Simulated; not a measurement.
# FeSiCo2, a composed functional: a self-consistent calculation at fixed positions

Program: an electronic-structure code (development build), plane waves with its own PAW datasets. The cell is a known structure type with other elements put in, at an estimated volume. It was generated, and needn't be a real material.

## Input

Lengths are in Å, energies in eV and positions fractional. Keys for the starting density, mixing and convergence are left out.

```yaml
crystal:
  lattice:
    - [0.0, 2.722367, 2.722367]
    - [2.722367, 0.0, 2.722367]
    - [2.722367, 2.722367, 0.0]
  atoms:
    - { symbol: Fe, position: [0.0, 0.0, 0.0] }
    - { symbol: Si, position: [0.5, 0.5, 0.5] }
    - { symbol: Co, position: [0.25, 0.25, 0.25] }
    - { symbol: Co, position: [0.75, 0.75, 0.75] }
kpoints:
  mp_grid: { grid: [3, 3, 3], shift: [0, 0, 0] }
magnetization:
  spin_polarized: false
scf:
  occupations: { method: fermi_dirac, width: 0.0302 }
hamiltonian:
  pseudopotentials: { kind: paw }
  xc:
    exchange: pbe
    correlation: pbe
    exx: { coeff: 0.423, omega: 0.186 }
basis:
  ecutwfc: 420
```

## Result

The hybrid ran on the mesh above. Its free energy and density were then corrected to a 6×6×6 mesh, by adding the change that a PBE run showed between the two meshes.

- Free energy: -15356.1229 eV per cell, -3839.0307 eV per atom (its zero depends on the PAW datasets)
- Valence electrons: 54
- k-points at the start of the run: 4
- Spin: not polarised

Electrons near each atom are the smooth valence density's integral over a sphere (radii in Å: Fe 1.40, Si 1.40, Co 1.39). The spheres may overlap, only waves up to 11 Å⁻¹ are summed, and the values aren't ionic charges.

| Atom | Electrons |
|---|---|
| Fe 1 | 16.29 |
| Si 2 | 4.02 |
| Co 3 | 17.60 |
| Co 4 | 17.60 |

Long-wave Fourier components of the smooth valence density, as its integral over the cell times exp(-iG·r), in electrons:

| h k l | d, Å | Re | Im |
|---|---|---|---|
| 0 0 1 | 3.143 | 10.6 | 0.00 |
| 0 1 0 | 3.143 | 10.6 | 0.00 |
| 1 0 0 | 3.143 | 10.6 | 0.00 |
| 1 1 1 | 3.143 | 10.6 | 0.00 |
| 0 1 1 | 2.722 | -12.5 | 0.00 |
| 1 0 1 | 2.722 | -12.5 | 0.00 |
| 1 1 0 | 2.722 | -12.5 | 0.00 |
| 0 1 -1 | 1.925 | 26.5 | 0.00 |
| 1 0 -1 | 1.925 | 26.5 | 0.00 |
| 1 1 2 | 1.925 | 26.5 | 0.00 |
| 1 2 1 | 1.925 | 26.5 | 0.00 |
| 1 -1 0 | 1.925 | 26.5 | 0.00 |
| 2 1 1 | 1.925 | 26.5 | 0.00 |
| 0 1 2 | 1.642 | 6.92 | 0.00 |

A later search on this cell and these settings reached a state 399 meV per atom lower, so the state above isn't the ground state.
